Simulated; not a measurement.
# EuNi5, PBE: a self-consistent calculation at fixed positions

Program: an electronic-structure code (development build), plane waves with its own PAW datasets. The cell is a known structure type with other elements put in, at an estimated volume. It was generated, and needn't be a real material.

## Input

Lengths are in Å, energies in eV and positions fractional. Keys for the starting density, mixing and convergence are left out.

```yaml
crystal:
  lattice:
    - [5.000784, 0.0, 0.0]
    - [-2.500392, 4.330811, 0.0]
    - [0.0, 0.0, 4.075017]
  atoms:
    - { symbol: Eu, position: [0.0, 0.0, 0.0] }
    - { symbol: Ni, position: [0.3333, 0.6667, 0.0] }
    - { symbol: Ni, position: [0.6666, 0.3333, 0.0] }
    - { symbol: Ni, position: [0.5, 0.0, 0.5] }
    - { symbol: Ni, position: [0.5, 0.5, 0.5] }
    - { symbol: Ni, position: [0.0, 0.5, 0.5] }
kpoints:
  mp_grid: { grid: [4, 4, 5], shift: [0.0, 0.0, 0.0] }
magnetization:
  spin_polarized: false
scf:
  occupations: { method: fermi_dirac }
  lower_state_search: "off"
hamiltonian:
  pseudopotentials: { kind: paw }
  xc: pbe
basis:
  ecutwfc: 420
```

## Result

- Free energy: -37960.0019 eV per cell, -6326.6670 eV per atom (its zero depends on the PAW datasets)
- Energy extrapolated to zero smearing: -37959.4505 eV per cell
- Valence electrons: 107
- k-points at the start of the run: 21
- Spin: not polarised

Electrons near each atom are the smooth valence density's integral over a sphere (radii in Å: Eu 1.40, Ni 1.38). The spheres may overlap, only waves up to 11 Å⁻¹ are summed, and the values aren't ionic charges.

| Atom | Electrons |
|---|---|
| Eu 1 | 14.77 |
| Ni 2 | 17.71 |
| Ni 3 | 17.71 |
| Ni 4 | 17.78 |
| Ni 5 | 17.78 |
| Ni 6 | 17.78 |

Long-wave Fourier components of the smooth valence density, as its integral over the cell times exp(-iG·r), in electrons:

| h k l | d, Å | Re | Im |
|---|---|---|---|
| 0 1 0 | 4.331 | -18.7 | 0.00 |
| 1 0 0 | 4.331 | -18.7 | 0.00 |
| 1 -1 0 | 4.331 | -18.7 | 0.00 |
| 0 0 1 | 4.075 | -3.22 | 0.00 |
| 0 1 1 | 2.968 | 9.50 | 0.00 |
| 0 1 -1 | 2.968 | 9.50 | 0.00 |
| 1 0 1 | 2.968 | 9.49 | 0.00 |
| 1 0 -1 | 2.968 | 9.49 | 0.00 |
| 1 -1 1 | 2.968 | 9.49 | 0.00 |
| 1 -1 -1 | 2.968 | 9.49 | 0.00 |
| 1 1 0 | 2.500 | 20.2 | 0.01 |
| 1 -2 0 | 2.500 | 20.2 | 0.01 |
| 2 -1 0 | 2.500 | 20.2 | 0.02 |
| 0 2 0 | 2.165 | 28.8 | 0.00 |

This state isn't known to be the ground state.
